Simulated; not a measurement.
# Pt3Yb3Sn3, r2SCAN: a self-consistent calculation at fixed positions

Program: an electronic-structure code (development build), plane waves with its own PAW datasets. The cell is a known structure type with other elements put in, then strained and with its atoms displaced. It was generated, and needn't be a real material.

## Input

Lengths are in Å, energies in eV and positions fractional. Keys for the starting density, mixing and convergence are left out.

```yaml
crystal:
  lattice:
    - [7.005811, -0.177718, 0.084292]
    - [-3.656814, 6.557781, -0.004463]
    - [0.045066, 0.023264, 3.868514]
  atoms:
    - { symbol: Pt, position: [0.33084, 0.664837, 0.958104] }
    - { symbol: Pt, position: [0.658716, 0.339873, 0.022062] }
    - { symbol: Yb, position: [0.594047, 0.994479, 0.503288] }
    - { symbol: Yb, position: [0.418894, 0.411284, 0.496837] }
    - { symbol: Yb, position: [0.989388, 0.600024, 0.459694] }
    - { symbol: Pt, position: [0.003308, 0.993576, 0.496973] }
    - { symbol: Sn, position: [0.265811, 0.99538, 0.993052] }
    - { symbol: Sn, position: [0.729437, 0.722516, 0.009417] }
    - { symbol: Sn, position: [0.981624, 0.242231, 0.999916] }
kpoints:
  mp_grid: { grid: [3, 3, 5], shift: [0.5, 0.0, 0.0] }
magnetization:
  spin_polarized: false
scf:
  occupations: { method: fermi_dirac }
  lower_state_search: standard
hamiltonian:
  pseudopotentials: { kind: paw }
  xc: r2scan
basis:
  ecutwfc: 500
```

## Result

- Free energy: -97152.0214 eV per cell, -10794.6690 eV per atom (its zero depends on the PAW datasets)
- Energy extrapolated to zero smearing: -97151.8314 eV per cell
- Valence electrons: 168
- k-points at the start of the run: 23
- Spin: not polarised

Electrons near each atom are the smooth valence density's integral over a sphere (radii in Å: Pt 1.40, Yb 1.40, Sn 1.40). The spheres may overlap, only waves up to 11 Å⁻¹ are summed, and the values aren't ionic charges.

| Atom | Electrons |
|---|---|
| Pt 1 | 17.23 |
| Pt 2 | 17.31 |
| Yb 3 | 22.21 |
| Yb 4 | 22.24 |
| Yb 5 | 22.22 |
| Pt 6 | 17.31 |
| Sn 7 | 12.56 |
| Sn 8 | 12.60 |
| Sn 9 | 12.46 |

Long-wave Fourier components of the smooth valence density, as the integral over the cell of the density times exp(-iG·r), in electrons:

| h k l | d, Å | Re | Im |
|---|---|---|---|
| 0 1 0 | 6.463 | -4.37 | 3.13 |
| 1 -1 0 | 6.285 | -1.60 | -4.35 |
| 1 0 0 | 6.031 | -6.46 | 3.38 |
| 0 0 1 | 3.868 | -13.2 | -3.46 |
| 1 -2 0 | 3.752 | 0.22 | 21.0 |
| 1 1 0 | 3.591 | 7.81 | 14.4 |
| 2 -1 0 | 3.499 | 2.81 | -15.8 |
| 0 1 1 | 3.337 | -6.61 | 2.02 |
| 1 -1 1 | 3.317 | -12.8 | 2.11 |
| 0 1 -1 | 3.300 | -4.16 | -5.47 |
| 1 0 1 | 3.296 | 0.64 | -6.39 |
| 1 -1 -1 | 3.271 | 1.02 | 0.05 |
| 0 2 0 | 3.231 | 22.8 | -1.77 |
| 1 0 -1 | 3.217 | -8.98 | 3.84 |

This state isn't known to be the ground state.
